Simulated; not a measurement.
# F6Eu6B2P2, r2SCAN: a self-consistent calculation at fixed positions

Program: an electronic-structure code (development build), plane waves with its own PAW datasets. The cell is a known structure type with other elements put in, then strained and with its atoms displaced. It was generated, and needn't be a real material.

## Input

Lengths are in Å, energies in eV and positions fractional. Keys for the starting density, mixing and convergence are left out.

```yaml
crystal:
  lattice:
    - [5.294712, 0.039979, 0.019881]
    - [-2.612733, 4.786088, -0.028749]
    - [0.048033, -0.052471, 13.172405]
  atoms:
    - { symbol: F, position: [0.515744, 0.041167, 0.240794] }
    - { symbol: F, position: [0.466108, 0.528741, 0.747497] }
    - { symbol: F, position: [0.960619, 0.453883, 0.250795] }
    - { symbol: F, position: [0.495752, 0.993374, 0.739103] }
    - { symbol: F, position: [0.518419, 0.466766, 0.250881] }
    - { symbol: F, position: [0.003216, 0.488039, 0.746136] }
    - { symbol: Eu, position: [0.996304, 0.991661, 0.240856] }
    - { symbol: Eu, position: [0.000741, 0.988473, 0.752405] }
    - { symbol: Eu, position: [0.364479, 0.694438, 0.099576] }
    - { symbol: Eu, position: [0.68244, 0.357848, 0.589777] }
    - { symbol: Eu, position: [0.367348, 0.659948, 0.38407] }
    - { symbol: Eu, position: [0.666218, 0.32865, 0.914994] }
    - { symbol: B, position: [0.313153, 0.678474, 0.744084] }
    - { symbol: B, position: [0.642208, 0.323828, 0.250674] }
    - { symbol: P, position: [0.019939, 0.002963, 0.002832] }
    - { symbol: P, position: [0.002109, 0.004345, 0.497609] }
kpoints:
  mp_grid: { grid: [4, 4, 2], shift: [0.5, 0.0, 0.0] }
magnetization:
  spin_polarized: false
scf:
  occupations: { method: gaussian, width: 0.0169 }
hamiltonian:
  pseudopotentials: { kind: paw }
  xc: r2scan
basis:
  ecutwfc: 500
```

## Result

- Free energy: -59327.8110 eV per cell, -3707.9882 eV per atom (its zero depends on the PAW datasets)
- Energy extrapolated to zero smearing: -59327.8056 eV per cell
- Valence electrons: 160
- k-points at the start of the run: 16
- Spin: not polarised

Electrons near each atom are the smooth valence density's integral over a sphere (radii in Å: F 0.96, Eu 1.40, B 1.15, P 1.39). The spheres may overlap, only waves up to 11 Å⁻¹ are summed, and the values aren't ionic charges.

| Atom | Electrons |
|---|---|
| F 1 | 6.91 |
| F 2 | 6.86 |
| F 3 | 6.82 |
| F 4 | 6.80 |
| F 5 | 7.00 |
| F 6 | 6.83 |
| Eu 7 | 14.90 |
| Eu 8 | 14.81 |
| Eu 9 | 14.78 |
| Eu 10 | 14.70 |
| Eu 11 | 14.79 |
| Eu 12 | 14.70 |
| B 13 | 4.35 |
| B 14 | 5.89 |
| P 15 | 4.25 |
| P 16 | 4.20 |

Long-wave Fourier components of the smooth valence density, as its integral over the cell times exp(-iG·r), in electrons:

| h k l | d, Å | Re | Im |
|---|---|---|---|
| 0 0 1 | 13.172 | 1.95 | -3.52 |
| 0 0 2 | 6.586 | -45.0 | -3.18 |
| 0 1 0 | 4.806 | -6.55 | -0.49 |
| 1 0 0 | 4.667 | -10.5 | 4.33 |
| 1 -1 0 | 4.609 | -4.96 | -0.37 |
| 0 1 -1 | 4.526 | -11.4 | 0.77 |
| 0 1 1 | 4.503 | 19.9 | -0.03 |
| 1 0 1 | 4.402 | -15.6 | 3.77 |
| 1 0 -1 | 4.395 | 14.5 | -6.39 |
| 0 0 3 | 4.391 | 3.25 | 2.18 |
| 1 -1 1 | 4.364 | 15.2 | -2.00 |
| 1 -1 -1 | 4.336 | -19.6 | 1.16 |
| 0 1 -2 | 3.897 | -13.9 | 0.30 |
| 0 1 2 | 3.867 | -10.8 | -5.12 |

This state isn't known to be the ground state.
